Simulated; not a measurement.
# LuBr2O2, r2SCAN: a self-consistent calculation at fixed positions

Program: an electronic-structure code (development build), plane waves with its own PAW datasets. The cell is a crystal's, with a point defect. It was generated, and needn't be a real material.

## Input

Lengths are in Å, energies in eV and positions fractional. Keys for the starting density, mixing and convergence are left out.

```yaml
crystal:
  lattice:
    - [3.561344, -0.064932, 0.06131]
    - [-0.064932, 3.53584, -0.032787]
    - [0.146011, -0.078082, 8.177389]
  atoms:
    - { symbol: Lu, position: [0.773485, 0.734453, 0.369362] }
    - { symbol: Br, position: [0.233556, 0.259101, 0.168501] }
    - { symbol: Br, position: [0.76468, 0.760621, 0.81901] }
    - { symbol: O, position: [0.798591, 0.24778, 0.50127] }
    - { symbol: O, position: [0.233922, 0.734931, 0.501093] }
kpoints:
  mp_grid: { grid: [5, 5, 3], shift: [0.0, 0.5, 0.0] }
magnetization:
  spin_polarized: false
scf:
  occupations: { method: fermi_dirac }
  lower_state_search: "off"
hamiltonian:
  pseudopotentials: { kind: paw }
  xc: r2scan
basis:
  ecutwfc: 500
```

## Result

- Free energy: -21466.1663 eV per cell, -4293.2333 eV per atom (its zero depends on the PAW datasets)
- Energy extrapolated to zero smearing: -21466.0572 eV per cell
- Valence electrons: 51
- k-points at the start of the run: 38
- Spin: not polarised

Electrons near each atom are the smooth valence density's integral over a sphere (radii in Å: Lu 1.40, Br 1.40, O 0.95). The spheres may overlap, only waves up to 11 Å⁻¹ are summed, and the values aren't ionic charges.

| Atom | Electrons |
|---|---|
| Lu 1 | 23.42 |
| Br 2 | 6.14 |
| Br 3 | 5.68 |
| O 4 | 5.53 |
| O 5 | 5.53 |

Long-wave Fourier components of the smooth valence density, as its integral over the cell times exp(-iG·r), in electrons:

| h k l | d, Å | Re | Im |
|---|---|---|---|
| 0 0 1 | 8.173 | -21.9 | -16.7 |
| 0 0 2 | 4.086 | 3.88 | 19.2 |
| 1 0 0 | 3.558 | 5.45 | 18.2 |
| 0 1 0 | 3.534 | -2.20 | 18.5 |
| 1 0 1 | 3.304 | 3.85 | -14.3 |
| 0 1 -1 | 3.265 | -5.75 | -14.1 |
| 0 1 1 | 3.223 | 8.92 | -10.7 |
| 1 0 -1 | 3.222 | -10.7 | -10.2 |
| 1 0 2 | 2.731 | -18.6 | 0.88 |
| 0 0 3 | 2.724 | 0.13 | -10.5 |
| 0 1 -2 | 2.697 | 19.5 | 0.03 |
| 0 1 2 | 2.650 | -19.6 | -2.62 |
| 1 0 -2 | 2.639 | 20.3 | -3.67 |
| 1 -1 0 | 2.554 | 11.3 | -2.29 |

This state isn't known to be the ground state.
